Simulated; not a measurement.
# F6AuZn, PBE: a self-consistent calculation at fixed positions

Program: an electronic-structure code (development build), plane waves with its own PAW datasets. The cell is a known structure type with other elements put in, then strained and with its atoms displaced. It was generated, and needn't be a real material.

## Input

Lengths are in Å, energies in eV and positions fractional. Keys for the starting density, mixing and convergence are left out.

```yaml
crystal:
  lattice:
    - [2.582567, 4.788893, -0.016233]
    - [-2.189601, 4.562014, 0.005995]
    - [-0.151481, -3.122418, 4.605652]
  atoms:
    - { symbol: F, position: [0.244688, 0.627342, 0.782346] }
    - { symbol: F, position: [0.916735, 0.248695, 0.777622] }
    - { symbol: F, position: [0.620487, 0.910945, 0.785458] }
    - { symbol: F, position: [0.751891, 0.377543, 0.224577] }
    - { symbol: F, position: [0.101357, 0.752993, 0.228356] }
    - { symbol: F, position: [0.378202, 0.092329, 0.218125] }
    - { symbol: Au, position: [0.999235, 0.007199, 0.008259] }
    - { symbol: Zn, position: [0.502789, 0.495437, 0.502023] }
kpoints:
  mp_grid: { grid: [4, 5, 4], shift: [0.5, 0.5, 0.5] }
magnetization:
  spin_polarized: false
scf:
  occupations: { method: fermi_dirac }
  lower_state_search: "off"
hamiltonian:
  pseudopotentials: { kind: paw }
  xc: pbe
basis:
  ecutwfc: 420
```

## Result

- Free energy: -21311.5643 eV per cell, -2663.9455 eV per atom (its zero depends on the PAW datasets)
- Energy extrapolated to zero smearing: -21311.5089 eV per cell
- Valence electrons: 73
- k-points at the start of the run: 40
- Spin: not polarised

Electrons near each atom are the smooth valence density's integral over a sphere (radii in Å: F 0.96, Au 1.40, Zn 1.40). The spheres may overlap, only waves up to 11 Å⁻¹ are summed, and the values aren't ionic charges.

| Atom | Electrons |
|---|---|
| F 1 | 6.77 |
| F 2 | 6.74 |
| F 3 | 6.69 |
| F 4 | 6.80 |
| F 5 | 6.77 |
| F 6 | 6.71 |
| Au 7 | 19.08 |
| Zn 8 | 11.17 |

Long-wave Fourier components of the smooth valence density, as its integral over the cell times exp(-iG·r), in electrons:

| h k l | d, Å | Re | Im |
|---|---|---|---|
| 0 0 1 | 4.602 | 11.9 | -0.73 |
| 1 1 -1 | 4.418 | 5.86 | 0.51 |
| 1 0 0 | 4.182 | 6.20 | -0.39 |
| 0 1 0 | 3.931 | 6.24 | -0.86 |
| 1 1 0 | 3.860 | 25.9 | -0.82 |
| 1 0 -1 | 3.726 | 25.0 | 0.12 |
| 0 1 -1 | 3.510 | 25.0 | 0.34 |
| 1 1 -2 | 2.776 | 16.6 | 1.18 |
| 2 1 -1 | 2.715 | 3.57 | 0.25 |
| 1 0 1 | 2.704 | 15.6 | -0.46 |
| 0 1 1 | 2.648 | 16.0 | -0.72 |
| 1 2 -1 | 2.501 | 3.11 | 0.42 |
| 1 -1 0 | 2.379 | 2.46 | 0.15 |
| 1 1 1 | 2.374 | 0.86 | -1.29 |

This state isn't known to be the ground state.
